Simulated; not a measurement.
# DyAg, PBE +U: a self-consistent calculation at fixed positions

Program: an electronic-structure code (development build), plane waves with its own PAW datasets. The cell is a known structure type with other elements put in, at an estimated volume. It was generated, and needn't be a real material.

## Input

Lengths are in Å, energies in eV and positions fractional. Keys for the starting density, mixing and convergence are left out.

```yaml
crystal:
  lattice:
    - [3.62831, 0.0, 0.0]
    - [0.0, 3.62831, 0.0]
    - [0.0, 0.0, 3.62831]
  symmetry: { detect: false, time_reversal: true }
  atoms:
    - { symbol: Dy, position: [0.0, 0.0, 0.0] }
    - { symbol: Ag, position: [0.5, 0.5, 0.5] }
kpoints:
  mp_grid: { grid: [5, 5, 5], shift: [0.5, 0.5, 0.5] }
magnetization:
  spin_polarized: false
scf:
  occupations: { method: methfessel_paxton, width: 0.232 }
hamiltonian:
  pseudopotentials: { kind: paw }
  xc: pbe
  hubbard: { projectors: atomic, sites: [{ species: Dy, l: f, u_eff: 6.31 }] }
basis:
  ecutwfc: 420
```

## Result

- Free energy: -18191.3147 eV per cell, -9095.6573 eV per atom (its zero depends on the PAW datasets)
- Energy extrapolated to zero smearing: -18191.3167 eV per cell
- Valence electrons: 39
- k-points at the start of the run: 63
- Spin: not polarised

Electrons near each atom are the smooth valence density's integral over a sphere (radii in Å: Dy 1.40, Ag 1.40). The spheres may overlap, only waves up to 11 Å⁻¹ are summed, and the values aren't ionic charges.

| Atom | Electrons |
|---|---|
| Dy 1 | 17.96 |
| Ag 2 | 18.13 |

Eigenvalues of the Hubbard occupation matrices (for one spin):

- Dy 1 4f: 0.00 0.00 0.99 0.99 0.99 0.99 0.99

Long-wave Fourier components of the smooth valence density, as its integral over the cell times exp(-iG·r), in electrons:

| h k l | d, Å | Re | Im |
|---|---|---|---|
| 0 0 1 | 3.628 | 0.09 | 0.00 |
| 0 1 0 | 3.628 | 0.09 | 0.00 |
| 1 0 0 | 3.628 | 0.09 | 0.00 |
| 0 1 1 | 2.566 | 22.4 | 0.00 |
| 0 1 -1 | 2.566 | 22.4 | 0.00 |
| 1 0 1 | 2.566 | 22.4 | 0.00 |
| 1 0 -1 | 2.566 | 22.4 | 0.00 |
| 1 1 0 | 2.566 | 22.4 | 0.00 |
| 1 -1 0 | 2.566 | 22.4 | 0.00 |
| 1 1 1 | 2.095 | 0.53 | 0.00 |
| 1 1 -1 | 2.095 | 0.53 | 0.00 |
| 1 -1 1 | 2.095 | 0.53 | 0.00 |
| 1 -1 -1 | 2.095 | 0.53 | 0.00 |
| 0 0 2 | 1.814 | 14.9 | 0.00 |

This state isn't known to be the ground state.
